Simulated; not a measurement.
# Ru6Ag2, PBE: a self-consistent calculation at fixed positions

Program: an electronic-structure code (development build), plane waves with its own PAW datasets. The cell is a known structure type with other elements put in, at an estimated volume. It was generated, and needn't be a real material.

## Input

Lengths are in Å, energies in eV and positions fractional. Keys for the starting density, mixing and convergence are left out.

```yaml
crystal:
  lattice:
    - [6.13030198, 0.0, 0.0]
    - [-3.06515099, 5.30899687, 0.0]
    - [0.0, 0.0, 3.49947051]
  atoms:
    - { symbol: Ru, position: [0.3877, 0.3019, 0.25], spin: 2, spin_axis: [-0.78129, 0.14692, -0.60664] }
    - { symbol: Ru, position: [0.0858, 0.3877, 0.75], spin: 2, spin_axis: [-0.85487, -0.20006, 0.47872] }
    - { symbol: Ru, position: [0.6981, 0.0858, 0.25], spin: 2, spin_axis: [0.33431, -0.61643, -0.71291] }
    - { symbol: Ru, position: [0.6123, 0.6981, 0.75], spin: 2, spin_axis: [-0.24842, 0.57579, -0.77894] }
    - { symbol: Ru, position: [0.9142, 0.6123, 0.25], spin: 2, spin_axis: [-0.85541, -0.05865, 0.51461] }
    - { symbol: Ru, position: [0.3019, 0.9142, 0.75], spin: 2, spin_axis: [0.37207, -0.70264, -0.60652] }
    - { symbol: Ag, position: [0.3333, 0.6667, 0.25] }
    - { symbol: Ag, position: [0.6666, 0.3333, 0.75] }
kpoints:
  mp_grid: { grid: [4, 4, 5], shift: [0.0, 0.0, 0.0] }
magnetization:
  noncollinear: true
  spin_orbit: false
scf:
  occupations: { method: fermi_dirac }
hamiltonian:
  pseudopotentials: { kind: paw }
  xc: pbe
basis:
  ecutwfc: 420
```

## Result

- Free energy: -50438.4277 eV per cell, -6304.8035 eV per atom (its zero depends on the PAW datasets)
- Energy extrapolated to zero smearing: -50438.2444 eV per cell
- Valence electrons: 134
- k-points at the start of the run: 48
- Spin: spinor wavefunctions, with every site's spin moment under 0.01 μB

Electrons near each atom are the smooth valence density's integral over a sphere (radii in Å: Ru 1.40, Ag 1.40). The spheres may overlap, only waves up to 11 Å⁻¹ are summed, and the values aren't ionic charges.

| Atom | Electrons |
|---|---|
| Ru 1 | 15.47 |
| Ru 2 | 15.47 |
| Ru 3 | 15.47 |
| Ru 4 | 15.47 |
| Ru 5 | 15.47 |
| Ru 6 | 15.47 |
| Ag 7 | 19.56 |
| Ag 8 | 19.56 |

Long-wave Fourier components of the smooth valence density, as its integral over the cell times exp(-iG·r), in electrons:

| h k l | d, Å | Re | Im |
|---|---|---|---|
| 1 0 0 | 5.309 | -22.4 | -0.01 |
| 1 -1 0 | 5.309 | -22.4 | -0.01 |
| 0 1 0 | 5.309 | -22.4 | 0.00 |
| 2 -1 0 | 3.065 | 3.04 | 0.02 |
| 1 1 0 | 3.065 | 3.04 | 0.01 |
| 1 -2 0 | 3.065 | 3.04 | 0.01 |
| 1 0 1 | 2.922 | -5.97 | -0.01 |
| 1 0 -1 | 2.922 | 5.97 | 0.01 |
| 1 -1 1 | 2.922 | 5.97 | 0.01 |
| 1 -1 -1 | 2.922 | -5.97 | -0.01 |
| 0 1 1 | 2.922 | 5.97 | 0.00 |
| 0 1 -1 | 2.922 | -5.97 | 0.00 |
| 2 0 0 | 2.655 | -14.0 | -0.01 |
| 2 -2 0 | 2.655 | -14.0 | -0.01 |

This state isn't known to be the ground state.
